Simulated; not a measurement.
# Sn2ZnMoO6, a composed functional: a self-consistent calculation at fixed positions

Program: an electronic-structure code (development build), plane waves with its own PAW datasets. The cell is a known structure type with other elements put in, at an estimated volume. It was generated, and needn't be a real material.

## Input

Lengths are in Å, energies in eV and positions fractional. Keys for the starting density, mixing and convergence are left out.

```yaml
crystal:
  lattice:
    - [0.0, 5.346873, 0.0]
    - [5.346873, 0.0, 0.0]
    - [2.673436, 2.673436, -3.821697]
  atoms:
    - { symbol: Sn, position: [0.75, 0.25, 0.5] }
    - { symbol: Sn, position: [0.25, 0.75, 0.5] }
    - { symbol: Zn, position: [0.0, 0.0, 0.0] }
    - { symbol: Mo, position: [0.5, 0.5, 0.0] }
    - { symbol: O, position: [0.26114, 0.26114, 0.47772] }
    - { symbol: O, position: [0.73886, 0.73886, 0.52228] }
    - { symbol: O, position: [0.29333, 0.22558, 0.0] }
    - { symbol: O, position: [0.22558, 0.70667, 0.0] }
    - { symbol: O, position: [0.70667, 0.77442, 0.0] }
    - { symbol: O, position: [0.77442, 0.29333, 0.0] }
kpoints:
  mp_grid: { grid: [4, 4, 5], shift: [0.5, 0.5, 0.5] }
magnetization:
  spin_polarized: false
scf:
  occupations: { method: methfessel_paxton, width: 0.0265 }
  lower_state_search: "off"
hamiltonian:
  pseudopotentials: { kind: paw }
  xc: { exchange: r2scan, correlation: pbesol }
basis:
  ecutwfc: 500
```

## Result

- Free energy: -23819.0551 eV per cell, -2381.9055 eV per atom (its zero depends on the PAW datasets)
- Energy extrapolated to zero smearing: -23819.0551 eV per cell
- Valence electrons: 90
- k-points at the start of the run: 40
- Spin: not polarised

Electrons near each atom are the smooth valence density's integral over a sphere (radii in Å: Sn 1.40, Zn 1.40, Mo 1.40, O 0.95). The spheres may overlap, only waves up to 11 Å⁻¹ are summed, and the values aren't ionic charges.

| Atom | Electrons |
|---|---|
| Sn 1 | 11.96 |
| Sn 2 | 11.96 |
| Zn 3 | 12.24 |
| Mo 4 | 14.85 |
| O 5 | 5.86 |
| O 6 | 5.86 |
| O 7 | 5.87 |
| O 8 | 5.87 |
| O 9 | 5.87 |
| O 10 | 5.87 |

Long-wave Fourier components of the smooth valence density, as its integral over the cell times exp(-iG·r), in electrons:

| h k l | d, Å | Re | Im |
|---|---|---|---|
| 0 1 0 | 4.381 | -2.12 | 0.00 |
| 0 1 1 | 4.381 | -2.12 | 0.00 |
| 1 0 0 | 4.381 | -2.12 | 0.00 |
| 1 0 1 | 4.381 | -2.12 | 0.00 |
| 0 0 1 | 3.822 | 9.70 | 0.00 |
| 1 1 1 | 3.781 | 8.70 | 0.00 |
| 1 -1 0 | 3.781 | 8.70 | 0.00 |
| 1 1 2 | 2.688 | 20.3 | 0.00 |
| 1 -1 1 | 2.688 | 20.3 | 0.00 |
| 1 -1 -1 | 2.688 | 20.3 | 0.00 |
| 1 1 0 | 2.688 | 20.3 | 0.00 |
| 0 2 1 | 2.673 | 22.4 | 0.00 |
| 2 0 1 | 2.673 | 22.4 | 0.00 |
| 0 1 2 | 2.300 | 2.48 | 0.00 |

This state isn't known to be the ground state.
